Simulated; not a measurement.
# Gd3NIn, PBE with on-site exact exchange: a self-consistent calculation at fixed positions

Program: an electronic-structure code (development build), plane waves with its own PAW datasets. The cell is strained, with displaced atoms. It was generated, and needn't be a real material.

## Input

Lengths are in Å, energies in eV and positions fractional. Keys for the starting density, mixing and convergence are left out.

```yaml
crystal:
  lattice:
    - [4.802916, 0.074464, -0.036091]
    - [0.074464, 4.845889, -0.035347]
    - [-0.036091, -0.035347, 4.863652]
  atoms:
    - { symbol: Gd, position: [0.529316, 0.47916, 0.013063], spin: 7.0 }
    - { symbol: Gd, position: [0.979138, 0.503157, 0.506391], spin: 7.0 }
    - { symbol: Gd, position: [0.481404, 0.01255, 0.48293], spin: 7.0 }
    - { symbol: "N", position: [0.469977, 0.503685, 0.493729] }
    - { symbol: In, position: [0.987858, 0.006045, 0.996323] }
kpoints:
  mp_grid: { grid: [4, 4, 4], shift: [0.0, 0.5, 0.5] }
magnetization:
  spin_polarized: true
scf:
  occupations: { method: fermi_dirac, width: 0.0581 }
hamiltonian:
  pseudopotentials: { kind: paw }
  xc: pbe
  hubbard:
    projectors: all-electron-ortho-atomic
    sites: [{ species: Gd, l: f, exx: { coeff: 0.19 } }]
basis:
  ecutwfc: 420
```

## Result

- Free energy: -33952.9117 eV per cell, -6790.5823 eV per atom (its zero depends on the PAW datasets)
- Energy extrapolated to zero smearing: -33952.8979 eV per cell
- Valence electrons: 72
- k-points at the start of the run: 32
- Spin: collinear
- Total spin moment of the cell: about 21.7 μB

Electrons near each atom are the smooth valence density's integral over a sphere (radii in Å: Gd 1.40, N 1.02, In 1.40). The spheres may overlap, only waves up to 11 Å⁻¹ are summed, and the values aren't ionic charges. The spin moments are the program's own, from other spheres that don't overlap.

| Atom | Electrons | Spin moment, μB |
|---|---|---|
| Gd 1 | 15.81 | 6.94 |
| Gd 2 | 15.82 | 6.93 |
| Gd 3 | 15.80 | 6.95 |
| N 4 | 4.87 | -0.12 |
| In 5 | 11.56 | -0.09 |

Long-wave Fourier components of the smooth valence density, as its integral over the cell times exp(-iG·r), in electrons:

| h k l | d, Å | Re | Im |
|---|---|---|---|
| 0 0 1 | 4.863 | -8.07 | -2.05 |
| 0 1 0 | 4.844 | -8.03 | -2.98 |
| 1 0 0 | 4.801 | -7.82 | 2.75 |
| 1 1 0 | 3.463 | 0.79 | -1.37 |
| 0 1 -1 | 3.457 | 1.22 | -0.84 |
| 1 0 -1 | 3.442 | 0.95 | 0.34 |
| 0 1 1 | 3.408 | 0.76 | -1.61 |
| 1 0 1 | 3.392 | 0.79 | 6.20 |
| 1 -1 0 | 3.359 | 0.38 | -5.67 |
| 1 1 -1 | 2.849 | 33.4 | 0.79 |
| 1 1 1 | 2.794 | 32.8 | 0.54 |
| 1 -1 -1 | 2.764 | 32.1 | 0.55 |
| 1 -1 1 | 2.763 | 31.3 | 0.36 |
| 0 0 2 | 2.431 | 33.9 | 0.27 |

This state isn't known to be the ground state.
